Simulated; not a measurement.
# Br2Bi2F2Ca2, r2SCAN: a self-consistent calculation at fixed positions

Program: an electronic-structure code (development build), plane waves with its own PAW datasets. The cell is a known structure type with other elements put in, then strained and with its atoms displaced. It was generated, and needn't be a real material.

## Input

Lengths are in Å, energies in eV and positions fractional. Keys for the starting density, mixing and convergence are left out.

```yaml
crystal:
  lattice:
    - [2.924699, 2.924476, 0.008015]
    - [2.914069, -2.913846, 0.010423]
    - [-0.046749, 0.006106, -14.813]
  atoms:
    - { symbol: Br, position: [0.26012, 0.268375, 0.000887] }
    - { symbol: Br, position: [0.782275, 0.806355, 0.003004] }
    - { symbol: Bi, position: [0.238811, 0.761376, 0.91554] }
    - { symbol: Bi, position: [0.731325, 0.289877, 0.096987] }
    - { symbol: F, position: [0.245582, 0.261128, 0.4931] }
    - { symbol: F, position: [0.74049, 0.797016, 0.49688] }
    - { symbol: Ca, position: [0.244781, 0.76292, 0.603367] }
    - { symbol: Ca, position: [0.729902, 0.233863, 0.395773] }
kpoints:
  mp_grid: { grid: [4, 5, 2], shift: [0.5, 0.5, 0.5] }
magnetization:
  spin_polarized: false
scf:
  occupations: { method: fermi_dirac }
  lower_state_search: "off"
hamiltonian:
  pseudopotentials: { kind: paw }
  xc: r2scan
basis:
  ecutwfc: 500
```

## Result

- Free energy: -35663.5205 eV per cell, -4457.9401 eV per atom (its zero depends on the PAW datasets)
- Energy extrapolated to zero smearing: -35663.4539 eV per cell
- Valence electrons: 78
- k-points at the start of the run: 20
- Spin: not polarised

Electrons near each atom are the smooth valence density's integral over a sphere (radii in Å: Br 1.40, Bi 1.40, F 0.96, Ca 1.40). The spheres may overlap, only waves up to 11 Å⁻¹ are summed, and the values aren't ionic charges.

| Atom | Electrons |
|---|---|
| Br 1 | 6.92 |
| Br 2 | 6.93 |
| Bi 3 | 13.33 |
| Bi 4 | 13.18 |
| F 5 | 6.70 |
| F 6 | 6.71 |
| Ca 7 | 8.19 |
| Ca 8 | 8.23 |

Long-wave Fourier components of the smooth valence density, as its integral over the cell times exp(-iG·r), in electrons:

| h k l | d, Å | Re | Im |
|---|---|---|---|
| 0 0 1 | 14.813 | 8.72 | -1.61 |
| 0 0 2 | 7.406 | 40.9 | -0.32 |
| 0 0 3 | 4.938 | -0.71 | -1.17 |
| 1 0 0 | 4.136 | -0.74 | -0.14 |
| 0 1 0 | 4.121 | 1.81 | -0.22 |
| 1 0 -1 | 3.988 | -17.8 | -2.20 |
| 1 0 1 | 3.980 | 19.5 | 1.22 |
| 0 1 -1 | 3.975 | 15.8 | -0.96 |
| 0 1 1 | 3.965 | -21.5 | 2.31 |
| 0 0 4 | 3.703 | -3.43 | 3.06 |
| 1 0 -2 | 3.617 | -5.05 | -2.14 |
| 0 1 -2 | 3.609 | 6.23 | -1.81 |
| 1 0 2 | 3.605 | 5.26 | -0.83 |
| 0 1 2 | 3.593 | -2.15 | 3.90 |

This state isn't known to be the ground state.
